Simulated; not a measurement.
# Ir2P, r2SCAN: a self-consistent calculation at fixed positions

Program: an electronic-structure code (development build), plane waves with its own PAW datasets. The cell matches entry 1011371 of the Crystallography Open Database, at 1.031 times its volume per atom.

## Input

Lengths are in Å, energies in eV and positions fractional. Keys for the starting density, mixing and convergence are left out.

```yaml
crystal:
  lattice:
    - [0.0, 2.795542, 2.795542]
    - [2.795542, 0.0, 2.795542]
    - [2.795542, 2.795542, 0.0]
  atoms:
    - { symbol: Ir, position: [0.25, 0.25, 0.25] }
    - { symbol: Ir, position: [0.75, 0.75, 0.75] }
    - { symbol: P, position: [0.0, 0.0, 0.0] }
kpoints:
  mp_grid: { grid: [6, 6, 6], shift: [0.0, 0.0, 0.0] }
magnetization:
  spin_polarized: false
scf:
  occupations: { method: fermi_dirac, width: 0.0463 }
  lower_state_search: "off"
hamiltonian:
  pseudopotentials: { kind: paw }
  xc: r2scan
basis:
  ecutwfc: 500
```

## Result

- Free energy: -24657.9957 eV per cell, -8219.3319 eV per atom (its zero depends on the PAW datasets)
- Energy extrapolated to zero smearing: -24657.9893 eV per cell
- Valence electrons: 39
- k-points at the start of the run: 16
- Spin: not polarised

Electrons near each atom are the smooth valence density's integral over a sphere (radii in Å: Ir 1.40, P 1.39). The spheres may overlap, only waves up to 11 Å⁻¹ are summed, and the values aren't ionic charges.

| Atom | Electrons |
|---|---|
| Ir 1 | 16.31 |
| Ir 2 | 16.31 |
| P 3 | 5.60 |

Long-wave Fourier components of the smooth valence density, as its integral over the cell times exp(-iG·r), in electrons:

| h k l | d, Å | Re | Im |
|---|---|---|---|
| 1 1 1 | 3.228 | 1.98 | 0.00 |
| 0 0 1 | 3.228 | 1.98 | 0.00 |
| 0 1 0 | 3.228 | 1.98 | 0.00 |
| 1 0 0 | 3.228 | 1.98 | 0.00 |
| 0 1 1 | 2.796 | -17.1 | 0.00 |
| 1 0 1 | 2.796 | -17.1 | 0.00 |
| 1 1 0 | 2.796 | -17.1 | 0.00 |
| 0 1 -1 | 1.977 | 11.4 | 0.00 |
| 1 0 -1 | 1.977 | 11.4 | 0.00 |
| 1 1 2 | 1.977 | 11.4 | 0.00 |
| 1 2 1 | 1.977 | 11.4 | 0.00 |
| 1 -1 0 | 1.977 | 11.4 | 0.00 |
| 2 1 1 | 1.977 | 11.4 | 0.00 |
| 0 1 2 | 1.686 | -0.19 | 0.00 |

This state isn't known to be the ground state.
